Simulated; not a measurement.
# Ca2F4Ag, r2SCAN: a self-consistent calculation at fixed positions

Program: an electronic-structure code (development build), plane waves with its own PAW datasets. The cell is a known structure type with other elements put in, then strained and with its atoms displaced. It was generated, and needn't be a real material.

## Input

Lengths are in Å, energies in eV and positions fractional. Keys for the starting density, mixing and convergence are left out.

```yaml
crystal:
  lattice:
    - [-0.019977, 3.962991, -0.02455]
    - [3.99, -0.019977, 0.026173]
    - [1.942736, 2.01116, -6.572198]
  atoms:
    - { symbol: Ca, position: [0.382104, 0.356758, 0.280964] }
    - { symbol: Ca, position: [0.62428, 0.664421, 0.705509] }
    - { symbol: F, position: [0.001558, 0.499169, 0.987559] }
    - { symbol: F, position: [0.495991, 0.009439, 0.999578] }
    - { symbol: Ag, position: [0.993929, 0.998173, 0.992662] }
    - { symbol: F, position: [0.160553, 0.174107, 0.676536] }
    - { symbol: F, position: [0.82695, 0.838445, 0.320316] }
kpoints:
  mp_grid: { grid: [5, 5, 3], shift: [0.0, 0.0, 0.0] }
magnetization:
  spin_polarized: false
scf:
  occupations: { method: gaussian, width: 0.2246 }
  lower_state_search: "off"
hamiltonian:
  pseudopotentials: { kind: paw }
  xc: r2scan
basis:
  ecutwfc: 500
```

## Result

- Free energy: -14489.2032 eV per cell, -2069.8862 eV per atom (its zero depends on the PAW datasets)
- Energy extrapolated to zero smearing: -14489.1702 eV per cell
- Valence electrons: 67
- k-points at the start of the run: 38
- Spin: not polarised

Electrons near each atom are the smooth valence density's integral over a sphere (radii in Å: Ca 1.40, F 0.96, Ag 1.40). The spheres may overlap, only waves up to 11 Å⁻¹ are summed, and the values aren't ionic charges.

| Atom | Electrons |
|---|---|
| Ca 1 | 8.27 |
| Ca 2 | 8.27 |
| F 3 | 6.84 |
| F 4 | 6.84 |
| Ag 5 | 18.99 |
| F 6 | 6.73 |
| F 7 | 6.71 |

Long-wave Fourier components of the smooth valence density, as its integral over the cell times exp(-iG·r), in electrons:

| h k l | d, Å | Re | Im |
|---|---|---|---|
| 0 0 1 | 6.572 | 20.8 | 1.11 |
| 0 1 0 | 3.831 | 13.3 | 0.04 |
| 1 0 1 | 3.807 | 14.9 | 1.65 |
| 0 1 1 | 3.804 | 12.8 | 0.02 |
| 1 0 0 | 3.781 | 11.2 | 0.79 |
| 0 0 2 | 3.286 | 7.28 | 1.12 |
| 0 1 -1 | 2.969 | 12.0 | -0.94 |
| 1 0 2 | 2.957 | 12.2 | 2.32 |
| 0 1 2 | 2.931 | 11.4 | 0.51 |
| 1 0 -1 | 2.921 | 10.8 | -1.60 |
| 1 -1 0 | 2.826 | 22.5 | 1.26 |
| 1 1 1 | 2.798 | 22.5 | 0.59 |
| 1 -1 1 | 2.613 | -7.39 | -0.72 |
| 1 -1 -1 | 2.579 | -3.33 | -0.47 |

This state isn't known to be the ground state.
